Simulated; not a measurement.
# B2Ba, r2SCAN: a self-consistent calculation at fixed positions

Program: an electronic-structure code (development build), plane waves with its own PAW datasets. The cell is a known structure type with other elements put in, then strained and with its atoms displaced. It was generated, and needn't be a real material.

## Input

Lengths are in Å, energies in eV and positions fractional. Keys for the starting density, mixing and convergence are left out.

```yaml
crystal:
  lattice:
    - [1.851299, 3.268676, 0.00991]
    - [-1.8407, 3.262556, -0.028325]
    - [0.050356, -0.014002, 4.975532]
  atoms:
    - { symbol: B, position: [0.316015, 0.351551, 0.460518] }
    - { symbol: B, position: [0.66493, 0.627102, 0.574733] }
    - { symbol: Ba, position: [0.981428, 0.036621, 0.967372] }
kpoints:
  mp_grid: { grid: [6, 6, 4], shift: [0.5, 0.0, 0.5] }
magnetization:
  spin_polarized: false
scf:
  occupations: { method: fermi_dirac }
  lower_state_search: "off"
hamiltonian:
  pseudopotentials: { kind: paw }
  xc: r2scan
basis:
  ecutwfc: 500
```

## Result

- Free energy: -6274.9474 eV per cell, -2091.6491 eV per atom (its zero depends on the PAW datasets)
- Energy extrapolated to zero smearing: -6274.9179 eV per cell
- Valence electrons: 16
- k-points at the start of the run: 72
- Spin: not polarised

Electrons near each atom are the smooth valence density's integral over a sphere (radii in Å: B 1.15, Ba 1.40). The spheres may overlap, only waves up to 11 Å⁻¹ are summed, and the values aren't ionic charges.

| Atom | Electrons |
|---|---|
| B 1 | 2.30 |
| B 2 | 2.38 |
| Ba 3 | 7.45 |

Long-wave Fourier components of the smooth valence density, as its integral over the cell times exp(-iG·r), in electrons:

| h k l | d, Å | Re | Im |
|---|---|---|---|
| 0 0 1 | 4.975 | 1.96 | 1.81 |
| 1 1 0 | 3.266 | 2.83 | -0.62 |
| 1 0 0 | 3.218 | 2.51 | 0.40 |
| 0 1 0 | 3.209 | 1.83 | -0.99 |
| 1 1 -1 | 2.737 | 2.69 | -0.83 |
| 1 1 1 | 2.723 | 4.32 | 0.26 |
| 0 1 -1 | 2.722 | 4.47 | -0.80 |
| 1 0 1 | 2.721 | 2.83 | 0.82 |
| 1 0 -1 | 2.684 | 4.28 | 0.06 |
| 0 1 1 | 2.672 | 3.31 | -0.13 |
| 0 0 2 | 2.487 | 3.07 | 0.55 |
| 0 1 -2 | 1.986 | 0.12 | -0.87 |
| 1 1 -2 | 1.984 | 1.10 | -0.34 |
| 1 0 2 | 1.982 | 1.05 | 0.41 |

This state isn't known to be the ground state.
